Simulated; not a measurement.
# Se4GaCdCu2, PBE: a self-consistent calculation at fixed positions

Program: an electronic-structure code (development build), plane waves with its own PAW datasets. The cell is a known structure type with other elements put in, then strained and with its atoms displaced. It was generated, and needn't be a real material.

## Input

Lengths are in Å, energies in eV and positions fractional. Keys for the starting density, mixing and convergence are left out.

```yaml
crystal:
  lattice:
    - [0.022568, 5.387284, -0.323013]
    - [5.878698, 0.022568, 0.06172]
    - [2.890307, 3.020644, -5.641487]
  atoms:
    - { symbol: Se, position: [0.403874, 0.391593, 0.706839] }
    - { symbol: Se, position: [0.58061, 0.122102, 0.270043] }
    - { symbol: Se, position: [0.89642, 0.890183, 0.711818] }
    - { symbol: Se, position: [0.129984, 0.588892, 0.301816] }
    - { symbol: Ga, position: [0.506169, 0.503215, 0.991856] }
    - { symbol: Cd, position: [0.998836, 0.996388, 0.006091] }
    - { symbol: Cu, position: [0.752416, 0.229404, 0.496917] }
    - { symbol: Cu, position: [0.237043, 0.758478, 0.51892] }
kpoints:
  mp_grid: { grid: [4, 4, 4], shift: [0.5, 0.5, 0.0] }
magnetization:
  spin_polarized: false
scf:
  occupations: { method: fermi_dirac }
  lower_state_search: "off"
hamiltonian:
  pseudopotentials: { kind: paw }
  xc: pbe
basis:
  ecutwfc: 420
```

## Result

- Free energy: -47166.0700 eV per cell, -5895.7588 eV per atom (its zero depends on the PAW datasets)
- Energy extrapolated to zero smearing: -47166.0128 eV per cell
- Valence electrons: 135
- k-points at the start of the run: 32
- Spin: not polarised

Electrons near each atom are the smooth valence density's integral over a sphere (radii in Å: Se 1.40, Ga 1.40, Cd 1.40, Cu 1.40). The spheres may overlap, only waves up to 11 Å⁻¹ are summed, and the values aren't ionic charges.

| Atom | Electrons |
|---|---|
| Se 1 | 15.19 |
| Se 2 | 15.26 |
| Se 3 | 15.42 |
| Se 4 | 15.14 |
| Ga 5 | 12.05 |
| Cd 6 | 18.84 |
| Cu 7 | 18.80 |
| Cu 8 | 19.15 |

Long-wave Fourier components of the smooth valence density, as its integral over the cell times exp(-iG·r), in electrons:

| h k l | d, Å | Re | Im |
|---|---|---|---|
| 0 0 1 | 5.481 | -19.2 | 1.55 |
| 0 1 0 | 5.229 | 7.28 | -1.45 |
| 0 1 1 | 5.133 | 0.63 | -0.20 |
| 1 0 1 | 5.054 | 2.14 | 4.51 |
| 1 0 0 | 4.607 | 4.48 | -2.15 |
| 1 1 1 | 3.980 | -6.47 | -0.34 |
| 1 -1 0 | 3.941 | -5.31 | -1.75 |
| 1 -1 1 | 3.365 | 54.6 | 42.1 |
| 1 1 2 | 3.337 | 55.0 | -45.6 |
| 1 0 2 | 3.198 | 8.87 | 2.18 |
| 0 1 -1 | 3.135 | 8.47 | -0.31 |
| 1 1 0 | 3.116 | 52.7 | 45.2 |
| 0 1 2 | 3.073 | 8.83 | -2.63 |
| 1 -1 -1 | 3.057 | 49.5 | -41.1 |

This state isn't known to be the ground state.
